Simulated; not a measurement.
# Pb2I4, a composed functional: a self-consistent calculation at fixed positions

Program: an electronic-structure code (development build), plane waves with its own PAW datasets. The cell is strained, with displaced atoms. It was generated, and needn't be a real material.

## Input

Lengths are in Å, energies in eV and positions fractional. Keys for the starting density, mixing and convergence are left out.

```yaml
crystal:
  lattice:
    - [4.596745, 0.00116, 0.000953]
    - [-2.297368, 3.976078, 0.002128]
    - [-2.29512, 1.334182, 14.072213]
  atoms:
    - { symbol: Pb, position: [0.049623, 0.992275, 0.995109] }
    - { symbol: Pb, position: [0.440737, 0.442284, 0.503239] }
    - { symbol: I, position: [0.148301, 0.845761, 0.362606] }
    - { symbol: I, position: [0.81497, 0.051374, 0.637411] }
    - { symbol: I, position: [0.279416, 0.73725, 0.891077] }
    - { symbol: I, position: [0.793333, 0.335263, 0.144482] }
kpoints:
  mp_grid: { grid: [5, 5, 2], shift: [0.5, 0.5, 0.0] }
magnetization:
  spin_polarized: false
scf:
  occupations: { method: gaussian, width: 0.0187 }
  lower_state_search: "off"
hamiltonian:
  pseudopotentials: { kind: paw }
  xc:
    exchange: { pbe: { weight: 1.0, kappa: 1.292, mu: 0.2679 } }
    correlation: lda
basis:
  ecutwfc: 420
```

## Result

- Free energy: -54713.8051 eV per cell, -9118.9675 eV per atom (its zero depends on the PAW datasets)
- Energy extrapolated to zero smearing: -54713.8051 eV per cell
- Valence electrons: 96
- k-points at the start of the run: 26
- Spin: not polarised

Electrons near each atom are the smooth valence density's integral over a sphere (radii in Å: Pb 1.40, I 1.40). The spheres may overlap, only waves up to 11 Å⁻¹ are summed, and the values aren't ionic charges.

| Atom | Electrons |
|---|---|
| Pb 1 | 11.96 |
| Pb 2 | 11.83 |
| I 3 | 15.13 |
| I 4 | 15.15 |
| I 5 | 15.26 |
| I 6 | 15.13 |

Long-wave Fourier components of the smooth valence density, as its integral over the cell times exp(-iG·r), in electrons:

| h k l | d, Å | Re | Im |
|---|---|---|---|
| 0 0 1 | 14.072 | 1.49 | -1.94 |
| 0 0 2 | 7.036 | 18.7 | 0.27 |
| 0 0 3 | 4.691 | 4.39 | 7.92 |
| 1 0 0 | 3.963 | 13.6 | -5.06 |
| 1 -1 -1 | 3.962 | 7.48 | -9.38 |
| 0 1 0 | 3.959 | 12.1 | 5.07 |
| 1 0 -1 | 3.911 | 8.80 | 3.31 |
| 1 -1 0 | 3.910 | -8.75 | -2.55 |
| 0 1 1 | 3.909 | -4.17 | 10.7 |
| 1 0 1 | 3.726 | 10.6 | -7.98 |
| 1 -1 -2 | 3.724 | 1.17 | 3.08 |
| 0 1 -1 | 3.720 | 6.28 | -5.27 |
| 0 1 2 | 3.599 | -35.4 | 2.52 |
| 1 0 -2 | 3.599 | -44.9 | -9.08 |

This state isn't known to be the ground state.
